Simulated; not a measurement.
# Y2, r2SCAN: a self-consistent calculation at fixed positions

Program: an electronic-structure code (development build), plane waves with its own PAW datasets. The cell matches entry 1531279 of the Crystallography Open Database, at 1.014 times its volume per atom.

## Input

Lengths are in Å, energies in eV and positions fractional. Keys for the starting density, mixing and convergence are left out.

```yaml
crystal:
  lattice:
    - [3.68023757, 0.0, 0.0]
    - [-1.84011878, 3.18718158, 0.0]
    - [0.0, 0.0, 5.84190369]
  atoms:
    - { symbol: "Y", position: [0.3333, 0.6667, 0.25] }
    - { symbol: "Y", position: [0.6666, 0.3333, 0.75] }
kpoints:
  mp_grid: { grid: [6, 6, 3], shift: [0.0, 0.0, 0.0] }
magnetization:
  spin_polarized: false
scf:
  occupations: { method: methfessel_paxton, width: 0.0155 }
  lower_state_search: "off"
hamiltonian:
  pseudopotentials: { kind: paw }
  xc: r2scan
basis:
  ecutwfc: 500
```

## Result

- Free energy: -7719.4046 eV per cell, -3859.7023 eV per atom (its zero depends on the PAW datasets)
- Energy extrapolated to zero smearing: -7719.4045 eV per cell
- Valence electrons: 22
- k-points at the start of the run: 26
- Spin: not polarised

Electrons near each atom are the smooth valence density's integral over a sphere (radii in Å: Y 1.40). The spheres may overlap, only waves up to 11 Å⁻¹ are summed, and the values aren't ionic charges.

| Atom | Electrons |
|---|---|
| Y 1 | 8.79 |
| Y 2 | 8.79 |

Long-wave Fourier components of the smooth valence density, as its integral over the cell times exp(-iG·r), in electrons:

| h k l | d, Å | Re | Im |
|---|---|---|---|
| 0 1 0 | 3.187 | -5.51 | 0.00 |
| 1 0 0 | 3.187 | -5.51 | 0.00 |
| 1 -1 0 | 3.187 | -5.51 | 0.00 |
| 0 0 2 | 2.921 | -9.98 | 0.00 |
| 0 1 1 | 2.798 | 8.23 | 0.00 |
| 0 1 -1 | 2.798 | -8.23 | 0.00 |
| 1 0 1 | 2.798 | -8.22 | 0.00 |
| 1 0 -1 | 2.798 | 8.22 | 0.00 |
| 1 -1 1 | 2.798 | 8.22 | 0.00 |
| 1 -1 -1 | 2.798 | -8.22 | 0.00 |
| 0 1 2 | 2.153 | 3.40 | 0.00 |
| 0 1 -2 | 2.153 | 3.40 | 0.00 |
| 1 0 2 | 2.153 | 3.40 | 0.00 |
| 1 0 -2 | 2.153 | 3.40 | 0.00 |

This state isn't known to be the ground state.
